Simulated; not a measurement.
# Ag4Ca2, r2SCAN with spin-orbit coupling: a self-consistent calculation at fixed positions

Program: an electronic-structure code (development build), plane waves with its own PAW datasets. The cell is strained, with displaced atoms. It was generated, and needn't be a real material.

## Input

Lengths are in Å, energies in eV and positions fractional. Keys for the starting density, mixing and convergence are left out.

```yaml
crystal:
  lattice:
    - [-0.075702, 4.767099, -0.03636]
    - [3.602686, -2.473888, 4.200386]
    - [3.497773, 2.356453, -4.174333]
  atoms:
    - { symbol: Ag, position: [0.329661, 0.289522, 0.118821] }
    - { symbol: Ag, position: [0.404639, 0.835925, 0.719632] }
    - { symbol: Ag, position: [0.664292, 0.067542, 0.284391] }
    - { symbol: Ag, position: [0.704657, 0.714713, 0.902997] }
    - { symbol: Ca, position: [0.82719, 0.62902, 0.325943] }
    - { symbol: Ca, position: [0.11016, 0.370051, 0.6785] }
kpoints:
  mp_grid: { grid: [5, 4, 4], shift: [0.0, 0.5, 0.5] }
magnetization:
  noncollinear: true
  spin_orbit: true
scf:
  occupations: { method: fermi_dirac }
hamiltonian:
  pseudopotentials: { kind: paw_fr }
  xc: r2scan
basis:
  ecutwfc: 500
```

## Result

- Free energy: -34027.1769 eV per cell, -5671.1962 eV per atom (its zero depends on the PAW datasets)
- Energy extrapolated to zero smearing: -34027.1349 eV per cell
- Valence electrons: 96
- k-points at the start of the run: 40
- Spin: spinor wavefunctions, with every site's spin moment under 0.01 μB

Electrons near each atom are the smooth valence density's integral over a sphere (radii in Å: Ag 1.40, Ca 1.40). The spheres may overlap, only waves up to 11 Å⁻¹ are summed, and the values aren't ionic charges.

| Atom | Electrons |
|---|---|
| Ag 1 | 18.10 |
| Ag 2 | 18.21 |
| Ag 3 | 18.10 |
| Ag 4 | 18.22 |
| Ca 5 | 8.47 |
| Ca 6 | 8.48 |

Long-wave Fourier components of the smooth valence density, as the integral over the cell of the density times exp(-iG·r), in electrons:

| h k l | d, Å | Re | Im |
|---|---|---|---|
| 0 1 0 | 5.423 | 4.97 | 7.51 |
| 0 0 1 | 5.386 | 12.0 | -1.61 |
| 0 1 -1 | 4.169 | 22.8 | 5.39 |
| 1 -1 1 | 4.164 | 14.7 | -10.2 |
| 1 0 0 | 4.110 | -23.3 | 7.46 |
| 1 -1 0 | 4.017 | 5.34 | 12.4 |
| 1 0 1 | 3.898 | 4.43 | -0.12 |
| 0 1 1 | 3.549 | -31.9 | -4.84 |
| 1 -2 1 | 2.917 | 16.2 | 7.49 |
| 1 0 -1 | 2.869 | -17.1 | 0.38 |
| 1 -1 2 | 2.860 | 27.1 | -10.2 |
| 1 1 0 | 2.835 | -30.3 | 0.23 |
| 1 -2 0 | 2.744 | -22.8 | 12.4 |
| 1 -1 -1 | 2.719 | 30.9 | -0.16 |

This state isn't known to be the ground state.
